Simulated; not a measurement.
# Sc3OsC4, B3LYP: a self-consistent calculation at fixed positions

Program: an electronic-structure code (development build), plane waves with its own PAW datasets. The cell matches entry 4302611 of the Crystallography Open Database, at 0.981 times its volume per atom.

## Input

Lengths are in Å, energies in eV and positions fractional. Keys for the starting density, mixing and convergence are left out.

```yaml
crystal:
  lattice:
    - [0.0, 4.450565, 0.0]
    - [3.305682, 0.0, 0.0]
    - [1.652841, 2.225282, -6.138727]
  atoms:
    - { symbol: Sc, position: [0.5, 0.0, 0.0] }
    - { symbol: Sc, position: [0.19096, 0.19096, 0.61808] }
    - { symbol: Sc, position: [0.80904, 0.80904, 0.38192] }
    - { symbol: Os, position: [0.0, 0.5, 0.0] }
    - { symbol: C, position: [0.53279, 0.37139, 0.25722] }
    - { symbol: C, position: [0.20999, 0.37139, 0.25722] }
    - { symbol: C, position: [0.46721, 0.62861, 0.74278] }
    - { symbol: C, position: [0.79001, 0.62861, 0.74278] }
kpoints:
  mp_grid: { grid: [3, 4, 2], shift: [0, 0, 0] }
magnetization:
  spin_polarized: false
scf:
  occupations: { method: fermi_dirac, width: 0.0142 }
hamiltonian:
  pseudopotentials: { kind: paw }
  xc: b3lyp
basis:
  ecutwfc: 420
```

## Result

The hybrid ran on the mesh above. Its free energy and density were then corrected to a 4×6×3 mesh, by adding the change that a BLYP run showed between the two meshes.

- Free energy: -18833.8143 eV per cell, -2354.2268 eV per atom (its zero depends on the PAW datasets)
- Valence electrons: 65
- k-points at the start of the run: 14
- Spin: not polarised

Electrons near each atom are the smooth valence density's integral over a sphere (radii in Å: Sc 1.40, Os 1.40, C 1.06). The spheres may overlap, only waves up to 11 Å⁻¹ are summed, and the values aren't ionic charges.

| Atom | Electrons |
|---|---|
| Sc 1 | 10.04 |
| Sc 2 | 9.90 |
| Sc 3 | 9.90 |
| Os 4 | 15.24 |
| C 5 | 4.22 |
| C 6 | 4.22 |
| C 7 | 4.22 |
| C 8 | 4.22 |

Long-wave Fourier components of the smooth valence density, as its integral over the cell times exp(-iG·r), in electrons:

| h k l | d, Å | Re | Im |
|---|---|---|---|
| 0 0 1 | 6.139 | 8.75 | 0.00 |
| 1 0 0 | 4.184 | 5.23 | 0.00 |
| 1 0 1 | 4.184 | 5.22 | 0.00 |
| 0 1 0 | 3.192 | -5.14 | 0.00 |
| 0 1 1 | 3.192 | -5.15 | 0.00 |
| 0 0 2 | 3.069 | 7.27 | 0.00 |
| 1 0 -1 | 3.013 | -4.87 | 0.00 |
| 1 0 2 | 3.013 | -4.86 | 0.00 |
| 1 1 1 | 2.654 | 2.23 | 0.00 |
| 1 -1 0 | 2.654 | 2.22 | 0.00 |
| 0 1 2 | 2.572 | -5.75 | 0.00 |
| 0 1 -1 | 2.572 | -5.75 | 0.00 |
| 1 1 0 | 2.436 | -20.1 | 0.00 |
| 1 1 2 | 2.436 | -20.1 | 0.00 |

This state isn't known to be the ground state.
